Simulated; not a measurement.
# Cu6P2S8, a composed functional: a self-consistent calculation at fixed positions

Program: an electronic-structure code (development build), plane waves with its own PAW datasets. The cell is a slab in vacuum. It was generated, and needn't be a real material.

## Input

Lengths are in Å, energies in eV and positions fractional. Keys for the starting density, mixing and convergence are left out.

```yaml
crystal:
  lattice:
    - [6.076024, 0.0, 0.0]
    - [0.043748, -6.333415, 0.0]
    - [0.0, 0.0, 16.388995]
  atoms:
    - { symbol: Cu, position: [0.083366, 0.157526, 0.262916], spin: 1.0 }
    - { symbol: Cu, position: [0.604157, 0.852197, 0.288701], spin: 1.0 }
    - { symbol: Cu, position: [0.114368, 0.164864, 0.064105], spin: 1.0 }
    - { symbol: Cu, position: [0.525304, 0.85712, 0.061249], spin: 1.0 }
    - { symbol: P, position: [0.569541, 0.29929, 0.374646] }
    - { symbol: P, position: [0.069631, 0.704085, 0.174168] }
    - { symbol: Cu, position: [0.145367, 0.650428, 0.372786], spin: 1.0 }
    - { symbol: Cu, position: [0.595266, 0.332722, 0.180586], spin: 1.0 }
    - { symbol: S, position: [0.247905, 0.318767, 0.391164] }
    - { symbol: S, position: [0.740855, 0.703164, 0.152575] }
    - { symbol: S, position: [0.706319, 0.625113, 0.389324] }
    - { symbol: S, position: [0.237229, 0.35009, 0.182222] }
    - { symbol: S, position: [0.22985, 0.824273, 0.274177] }
    - { symbol: S, position: [0.713803, 0.195501, 0.286899] }
    - { symbol: S, position: [0.196242, 0.823659, 0.064517] }
    - { symbol: S, position: [0.710086, 0.200266, 0.044554] }
kpoints:
  mp_grid: { grid: [3, 3, 1], shift: [0.5, 0.0, 0.0] }
magnetization:
  spin_polarized: true
scf:
  occupations: { method: fermi_dirac }
hamiltonian:
  pseudopotentials: { kind: paw }
  xc:
    exchange: { pbe: { weight: 1.0, kappa: 0.848, mu: 0.1962 } }
    correlation: lda
basis:
  ecutwfc: 420
```

## Result

- Free energy: -48735.7735 eV per cell, -3045.9858 eV per atom (its zero depends on the PAW datasets)
- Energy extrapolated to zero smearing: -48735.6723 eV per cell
- Valence electrons: 172
- k-points at the start of the run: 5
- Spin: collinear, with every site's spin moment under 0.01 μB

Electrons near each atom are the smooth valence density's integral over a sphere (radii in Å: Cu 1.40, P 1.39, S 1.32). The spheres may overlap, only waves up to 11 Å⁻¹ are summed, and the values aren't ionic charges.

| Atom | Electrons |
|---|---|
| Cu 1 | 18.95 |
| Cu 2 | 18.67 |
| Cu 3 | 18.41 |
| Cu 4 | 18.81 |
| P 5 | 5.56 |
| P 6 | 5.19 |
| Cu 7 | 18.74 |
| Cu 8 | 18.84 |
| S 9 | 5.59 |
| S 10 | 5.58 |
| S 11 | 5.33 |
| S 12 | 5.64 |
| S 13 | 5.85 |
| S 14 | 6.10 |
| S 15 | 5.73 |
| S 16 | 5.20 |

Long-wave Fourier components of the smooth valence density, as its integral over the cell times exp(-iG·r), in electrons:

| h k l | d, Å | Re | Im |
|---|---|---|---|
| 0 0 1 | 16.389 | 27.8 | -122 |
| 0 0 2 | 8.194 | -27.9 | -10.6 |
| 0 1 0 | 6.333 | 16.5 | -3.95 |
| 1 0 0 | 6.076 | -7.99 | -10.7 |
| 0 1 1 | 5.908 | 19.0 | -22.1 |
| 0 1 -1 | 5.908 | 28.6 | -5.80 |
| 1 0 1 | 5.697 | -14.2 | 8.49 |
| 1 0 -1 | 5.697 | -5.70 | -2.31 |
| 0 0 3 | 5.463 | 29.2 | -19.8 |
| 0 1 2 | 5.011 | -19.2 | -5.50 |
| 0 1 -2 | 5.011 | 23.5 | 22.2 |
| 1 0 2 | 4.881 | 9.43 | 3.36 |
| 1 0 -2 | 4.881 | -6.83 | -21.2 |
| 1 1 0 | 4.400 | -6.45 | -18.8 |

This state isn't known to be the ground state.
